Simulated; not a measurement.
# O8Li2Fe2P2, PBE +U: a self-consistent calculation at fixed positions

Program: an electronic-structure code (development build), plane waves with its own PAW datasets. The cell is strained, with displaced atoms. It was generated, and needn't be a real material.

## Input

Lengths are in Å, energies in eV and positions fractional. Keys for the starting density, mixing and convergence are left out.

```yaml
crystal:
  lattice:
    - [2.570448, 4.025169, -0.064213]
    - [2.680511, -4.098793, -0.064774]
    - [0.143824, -0.000418, -6.253872]
  atoms:
    - { symbol: O, position: [0.710287, 0.763997, 0.773472] }
    - { symbol: O, position: [0.298733, 0.237696, 0.271087] }
    - { symbol: O, position: [0.790689, 0.713378, 0.232562] }
    - { symbol: O, position: [0.248719, 0.296143, 0.74781] }
    - { symbol: Li, position: [0.677484, 0.33343, 0.766692] }
    - { symbol: Li, position: [0.337946, 0.666714, 0.266669] }
    - { symbol: Fe, position: [0.990828, 0.977666, 0.992841] }
    - { symbol: Fe, position: [0.001876, 0.984817, 0.492604] }
    - { symbol: P, position: [0.350705, 0.654837, 0.744209] }
    - { symbol: P, position: [0.639884, 0.336079, 0.258325] }
    - { symbol: O, position: [0.25787, 0.757562, 0.962174] }
    - { symbol: O, position: [0.767218, 0.243687, 0.464573] }
    - { symbol: O, position: [0.724453, 0.228999, 0.038596] }
    - { symbol: O, position: [0.236348, 0.756256, 0.548531] }
kpoints:
  mp_grid: { grid: [4, 4, 3], shift: [0.0, 0.5, 0.5] }
magnetization:
  spin_polarized: false
scf:
  occupations: { method: fermi_dirac, width: 0.0335 }
  lower_state_search: "off"
hamiltonian:
  pseudopotentials: { kind: paw }
  xc: pbe
  hubbard:
    projectors: all-electron-ortho-atomic
    sites: [{ species: Fe, l: d, u_eff: 2.1 }]
basis:
  ecutwfc: 420
```

## Result

- Free energy: -15423.0634 eV per cell, -1101.6474 eV per atom (its zero depends on the PAW datasets)
- Energy extrapolated to zero smearing: -15423.0634 eV per cell
- Valence electrons: 96
- k-points at the start of the run: 24
- Spin: not polarised

Electrons near each atom are the smooth valence density's integral over a sphere (radii in Å: O 0.95, Li 1.40, Fe 1.40, P 1.39). The spheres may overlap, only waves up to 11 Å⁻¹ are summed, and the values aren't ionic charges.

| Atom | Electrons |
|---|---|
| O 1 | 5.89 |
| O 2 | 5.98 |
| O 3 | 5.82 |
| O 4 | 5.83 |
| Li 5 | 3.73 |
| Li 6 | 3.41 |
| Fe 7 | 15.99 |
| Fe 8 | 15.95 |
| P 9 | 9.13 |
| P 10 | 8.99 |
| O 11 | 5.87 |
| O 12 | 5.87 |
| O 13 | 5.86 |
| O 14 | 5.97 |

Eigenvalues of the Hubbard occupation matrices (for one spin):

- Fe 7 3d: 0.14 0.18 0.99 0.99 0.99
- Fe 8 3d: 0.15 0.18 0.99 0.99 0.99

Long-wave Fourier components of the smooth valence density, as its integral over the cell times exp(-iG·r), in electrons:

| h k l | d, Å | Re | Im |
|---|---|---|---|
| 0 0 1 | 6.248 | 0.45 | 0.46 |
| 0 1 0 | 4.463 | 20.8 | 3.15 |
| 1 0 0 | 4.352 | 19.5 | 0.49 |
| 1 -1 0 | 4.061 | 20.4 | -3.51 |
| 0 1 1 | 3.702 | -5.00 | 1.91 |
| 1 0 1 | 3.640 | 3.37 | 2.44 |
| 0 1 -1 | 3.565 | 5.59 | 2.80 |
| 1 0 -1 | 3.506 | -6.51 | 3.50 |
| 1 -1 1 | 3.406 | -6.56 | -0.16 |
| 1 -1 -1 | 3.404 | 7.27 | 0.03 |
| 0 0 2 | 3.124 | 14.5 | 3.73 |
| 1 1 0 | 2.623 | 26.4 | 5.21 |
| 0 1 2 | 2.609 | 26.9 | 4.07 |
| 1 0 2 | 2.587 | 24.9 | 1.80 |

This state isn't known to be the ground state.
